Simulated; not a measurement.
# S8In2Sc4, a composed functional: a self-consistent calculation at fixed positions

Program: an electronic-structure code (development build), plane waves with its own PAW datasets. The cell is a known structure type with other elements put in, then strained and with its atoms displaced. It was generated, and needn't be a real material.

## Input

Lengths are in Å, energies in eV and positions fractional. Keys for the starting density, mixing and convergence are left out.

```yaml
crystal:
  lattice:
    - [0.025561, 5.428476, 5.488489]
    - [5.442264, -0.044309, 5.558359]
    - [5.372666, 5.428749, 0.025288]
  atoms:
    - { symbol: S, position: [0.404417, 0.392005, 0.351782] }
    - { symbol: S, position: [0.432074, 0.836022, 0.862683] }
    - { symbol: S, position: [0.370383, 0.430295, 0.849948] }
    - { symbol: S, position: [0.908532, 0.385399, 0.86276] }
    - { symbol: S, position: [0.848785, 0.396584, 0.33891] }
    - { symbol: S, position: [0.862143, 0.88748, 0.846305] }
    - { symbol: S, position: [0.408146, 0.869588, 0.342062] }
    - { symbol: S, position: [0.910894, 0.854761, 0.386469] }
    - { symbol: In, position: [0.009475, 0.977629, 0.022824] }
    - { symbol: In, position: [0.246032, 0.258518, 0.226568] }
    - { symbol: Sc, position: [0.627178, 0.697186, 0.586482] }
    - { symbol: Sc, position: [0.061773, 0.618795, 0.678615] }
    - { symbol: Sc, position: [0.640941, 0.645121, 0.10314] }
    - { symbol: Sc, position: [0.569336, 0.164503, 0.62943] }
kpoints:
  mp_grid: { grid: [3, 3, 3], shift: [0.0, 0.0, 0.0] }
magnetization:
  spin_polarized: false
scf:
  occupations: { method: gaussian, width: 0.026 }
  lower_state_search: "off"
hamiltonian:
  pseudopotentials: { kind: paw }
  xc: { exchange: slater, correlation: lyp }
basis:
  ecutwfc: 420
```

## Result

- Free energy: -25916.4295 eV per cell, -1851.1735 eV per atom (its zero depends on the PAW datasets)
- Energy extrapolated to zero smearing: -25916.4280 eV per cell
- Valence electrons: 118
- k-points at the start of the run: 14
- Spin: not polarised

Electrons near each atom are the smooth valence density's integral over a sphere (radii in Å: S 1.32, In 1.40, Sc 1.40). The spheres may overlap, only waves up to 11 Å⁻¹ are summed, and the values aren't ionic charges.

| Atom | Electrons |
|---|---|
| S 1 | 5.27 |
| S 2 | 5.44 |
| S 3 | 5.31 |
| S 4 | 5.42 |
| S 5 | 5.30 |
| S 6 | 5.34 |
| S 7 | 5.31 |
| S 8 | 5.46 |
| In 9 | 11.58 |
| In 10 | 11.53 |
| Sc 11 | 9.64 |
| Sc 12 | 9.93 |
| Sc 13 | 9.74 |
| Sc 14 | 9.43 |

Long-wave Fourier components of the smooth valence density, as its integral over the cell times exp(-iG·r), in electrons:

| h k l | d, Å | Re | Im |
|---|---|---|---|
| 0 1 0 | 6.365 | -3.80 | 8.66 |
| 1 1 1 | 6.297 | -4.47 | -8.08 |
| 1 0 0 | 6.258 | -2.48 | 4.59 |
| 0 0 1 | 6.258 | 1.81 | 1.84 |
| 1 1 0 | 5.510 | -9.99 | 1.28 |
| 1 0 1 | 5.450 | 3.47 | -2.47 |
| 0 1 1 | 5.394 | -4.20 | -0.82 |
| 0 1 -1 | 3.891 | 15.8 | 2.01 |
| 1 2 1 | 3.889 | 19.4 | 7.39 |
| 2 1 1 | 3.860 | 18.4 | -3.91 |
| 1 -1 0 | 3.849 | 19.2 | -1.79 |
| 1 0 -1 | 3.821 | 18.8 | -4.07 |
| 1 1 2 | 3.819 | 16.9 | 0.50 |
| 1 2 0 | 3.339 | 23.5 | 8.60 |

This state isn't known to be the ground state.
